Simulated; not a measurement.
# Fe2Rb2S4, r2SCAN +U: a self-consistent calculation at fixed positions

Program: an electronic-structure code (development build), plane waves with its own PAW datasets. The cell is strained, with displaced atoms. It was generated, and needn't be a real material.

## Input

Lengths are in Å, energies in eV and positions fractional. Keys for the starting density, mixing and convergence are left out.

```yaml
crystal:
  lattice:
    - [3.615641, 5.874724, -0.039298]
    - [3.655186, -5.899082, -0.016777]
    - [2.089911, 0.002814, -5.096938]
  atoms:
    - { symbol: Fe, position: [0.989435, 0.979071, 0.741642] }
    - { symbol: Fe, position: [0.002278, 0.003781, 0.267963] }
    - { symbol: Rb, position: [0.365165, 0.649125, 0.752569] }
    - { symbol: Rb, position: [0.644624, 0.350381, 0.267299] }
    - { symbol: S, position: [0.31633, 0.104822, 0.903354] }
    - { symbol: S, position: [0.890945, 0.663778, 0.617239] }
    - { symbol: S, position: [0.686289, 0.896585, 0.089684] }
    - { symbol: S, position: [0.086404, 0.282082, 0.422728] }
kpoints:
  mp_grid: { grid: [3, 3, 4], shift: [0.5, 0.0, 0.0] }
magnetization:
  spin_polarized: true
scf:
  occupations: { method: fermi_dirac }
hamiltonian:
  pseudopotentials: { kind: paw }
  xc: r2scan
  hubbard:
    projectors: all-electron-ortho-atomic
    sites: [{ species: Fe, l: d, u_eff: 5.69 }]
basis:
  ecutwfc: 500
```

## Result

- Free energy: -19153.4377 eV per cell, -2394.1797 eV per atom (its zero depends on the PAW datasets)
- Energy extrapolated to zero smearing: -19153.4372 eV per cell
- Valence electrons: 74
- k-points at the start of the run: 19
- Spin: collinear
- Total spin moment of the cell: about 0.0 μB

Electrons near each atom are the smooth valence density's integral over a sphere (radii in Å: Fe 1.40, Rb 1.40, S 1.32). The spheres may overlap, only waves up to 11 Å⁻¹ are summed, and the values aren't ionic charges. The spin moments are the program's own, from other spheres that don't overlap.

| Atom | Electrons | Spin moment, μB |
|---|---|---|
| Fe 1 | 15.55 | 3.70 |
| Fe 2 | 15.42 | -3.70 |
| Rb 3 | 7.46 | 0.00 |
| Rb 4 | 7.46 | 0.00 |
| S 5 | 5.32 | -0.03 |
| S 6 | 5.36 | 0.02 |
| S 7 | 5.35 | 0.03 |
| S 8 | 5.53 | -0.02 |

Long-wave Fourier components of the smooth valence density, as its integral over the cell times exp(-iG·r), in electrons:

| h k l | d, Å | Re | Im |
|---|---|---|---|
| 1 -1 0 | 5.887 | 29.9 | -0.98 |
| 0 1 0 | 5.846 | 24.4 | 0.91 |
| 1 0 0 | 5.808 | 23.5 | 1.64 |
| 0 0 1 | 5.081 | -2.64 | 1.25 |
| 0 1 1 | 4.691 | -7.21 | 0.52 |
| 1 0 1 | 4.685 | -0.70 | -0.40 |
| 1 -1 1 | 3.854 | -3.33 | 0.58 |
| 1 -1 -1 | 3.839 | -0.57 | 0.22 |
| 1 1 1 | 3.486 | -5.38 | -0.01 |
| 1 -2 0 | 3.398 | 31.3 | -0.47 |
| 2 -1 0 | 3.376 | 30.8 | -0.63 |
| 1 1 0 | 3.353 | 22.5 | 0.42 |
| 0 1 -1 | 3.323 | 14.7 | 1.96 |
| 1 0 -1 | 3.311 | -15.3 | -0.54 |

This state isn't known to be the ground state.
